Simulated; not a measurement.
# Ni2Hf4, a composed functional: a self-consistent calculation at fixed positions

Program: an electronic-structure code (development build), plane waves with its own PAW datasets. The cell matches entry 1524523 of the Crystallography Open Database, at 0.966 times its volume per atom.

## Input

Lengths are in Å, energies in eV and positions fractional. Keys for the starting density, mixing and convergence are left out.

```yaml
crystal:
  lattice:
    - [-3.16621792, 3.16621792, 2.59624926]
    - [3.16621792, -3.16621792, 2.59624926]
    - [3.16621792, 3.16621792, -2.59624926]
  atoms:
    - { symbol: Ni, position: [0.25, 0.25, 0.0] }
    - { symbol: Ni, position: [0.75, 0.75, 0.0] }
    - { symbol: Hf, position: [0.663, 0.163, 0.826] }
    - { symbol: Hf, position: [0.163, 0.337, 0.5] }
    - { symbol: Hf, position: [0.337, 0.837, 0.174] }
    - { symbol: Hf, position: [0.837, 0.663, 0.5] }
kpoints:
  mp_grid: { grid: [5, 5, 4], shift: [0.0, 0.0, 0.5] }
magnetization:
  spin_polarized: false
scf:
  occupations: { method: cold, width: 0.1048 }
hamiltonian:
  pseudopotentials: { kind: paw }
  xc:
    exchange: { pbe: { weight: 1.0, kappa: 0.693, mu: 0.2564 } }
    correlation: { pbesol: 1.0 }
basis:
  ecutwfc: 420
```

## Result

- Free energy: -74840.2404 eV per cell, -12473.3734 eV per atom (its zero depends on the PAW datasets)
- Energy extrapolated to zero smearing: -74840.2414 eV per cell
- Valence electrons: 140
- k-points at the start of the run: 30
- Spin: not polarised

Electrons near each atom are the smooth valence density's integral over a sphere (radii in Å: Ni 1.38, Hf 1.40). The spheres may overlap, only waves up to 11 Å⁻¹ are summed, and the values aren't ionic charges.

| Atom | Electrons |
|---|---|
| Ni 1 | 18.02 |
| Ni 2 | 18.02 |
| Hf 3 | 24.12 |
| Hf 4 | 24.11 |
| Hf 5 | 24.12 |
| Hf 6 | 24.11 |

Long-wave Fourier components of the smooth valence density, as its integral over the cell times exp(-iG·r), in electrons:

| h k l | d, Å | Re | Im |
|---|---|---|---|
| 0 0 1 | 4.478 | 8.42 | 0.00 |
| 1 -1 0 | 4.478 | 8.41 | 0.00 |
| 1 -1 1 | 3.166 | -5.14 | 0.00 |
| 1 -1 -1 | 3.166 | -5.14 | 0.00 |
| 1 1 -1 | 2.596 | 37.2 | 0.00 |
| 0 1 1 | 2.486 | 45.7 | 0.00 |
| 0 1 -2 | 2.486 | -45.7 | 0.00 |
| 1 0 1 | 2.486 | -45.7 | 0.00 |
| 1 0 -2 | 2.486 | 45.7 | 0.00 |
| 1 -2 0 | 2.486 | -45.7 | 0.00 |
| 1 -2 1 | 2.486 | 45.7 | 0.00 |
| 2 -1 0 | 2.486 | 45.7 | 0.00 |
| 2 -1 -1 | 2.486 | -45.7 | 0.00 |
| 0 2 -1 | 2.246 | -37.7 | 0.00 |

This state isn't known to be the ground state.
